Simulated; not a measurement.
# PrYRu2O5, PBE: a self-consistent calculation at fixed positions

Program: an electronic-structure code (development build), plane waves with its own PAW datasets. The cell is a known structure type with other elements put in, then strained and with its atoms displaced. It was generated, and needn't be a real material.

## Input

Lengths are in Å, energies in eV and positions fractional. Keys for the starting density, mixing and convergence are left out.

```yaml
crystal:
  lattice:
    - [3.708401, 0.034588, -0.044832]
    - [0.034588, 3.806601, -0.018413]
    - [-0.086416, -0.035492, 7.258662]
  atoms:
    - { symbol: Pr, position: [0.029678, 0.004865, 0.99421] }
    - { symbol: "Y", position: [0.028969, 0.963118, 0.498977] }
    - { symbol: Ru, position: [0.471191, 0.49523, 0.255599] }
    - { symbol: Ru, position: [0.503099, 0.545944, 0.750068] }
    - { symbol: O, position: [0.504936, 0.526492, 0.007794] }
    - { symbol: O, position: [0.017711, 0.486548, 0.318513] }
    - { symbol: O, position: [0.490004, 0.963768, 0.327668] }
    - { symbol: O, position: [0.007479, 0.449475, 0.701543] }
    - { symbol: O, position: [0.534991, 0.988463, 0.686926] }
kpoints:
  mp_grid: { grid: [5, 5, 3], shift: [0.5, 0.0, 0.0] }
magnetization:
  spin_polarized: false
scf:
  occupations: { method: fermi_dirac }
  lower_state_search: "off"
hamiltonian:
  pseudopotentials: { kind: paw }
  xc: pbe
basis:
  ecutwfc: 420
```

## Result

- Free energy: -25376.6964 eV per cell, -2819.6329 eV per atom (its zero depends on the PAW datasets)
- Energy extrapolated to zero smearing: -25376.4403 eV per cell
- Valence electrons: 86
- k-points at the start of the run: 38
- Spin: not polarised

Electrons near each atom are the smooth valence density's integral over a sphere (radii in Å: Pr 1.40, Y 1.40, Ru 1.40, O 0.95). The spheres may overlap, only waves up to 11 Å⁻¹ are summed, and the values aren't ionic charges.

| Atom | Electrons |
|---|---|
| Pr 1 | 10.52 |
| Y 2 | 9.26 |
| Ru 3 | 16.63 |
| Ru 4 | 16.53 |
| O 5 | 5.88 |
| O 6 | 5.92 |
| O 7 | 5.86 |
| O 8 | 5.83 |
| O 9 | 5.90 |

Long-wave Fourier components of the smooth valence density, as its integral over the cell times exp(-iG·r), in electrons:

| h k l | d, Å | Re | Im |
|---|---|---|---|
| 0 0 1 | 7.257 | -2.29 | 0.56 |
| 0 1 0 | 3.806 | -13.3 | 4.58 |
| 1 0 0 | 3.707 | -13.7 | -4.25 |
| 0 0 2 | 3.628 | -17.2 | 2.41 |
| 0 1 -1 | 3.384 | -2.61 | -1.93 |
| 0 1 1 | 3.358 | -5.85 | 0.36 |
| 1 0 -1 | 3.334 | 0.37 | -0.33 |
| 1 0 1 | 3.270 | -6.67 | 0.47 |
| 1 1 0 | 2.680 | 13.8 | -4.01 |
| 0 1 -2 | 2.639 | 23.4 | 0.26 |
| 1 -1 0 | 2.632 | 13.4 | 5.67 |
| 1 0 -2 | 2.625 | 19.5 | -0.64 |
| 0 1 2 | 2.614 | 21.1 | -0.30 |
| 1 0 2 | 2.563 | 21.2 | 0.22 |

This state isn't known to be the ground state.
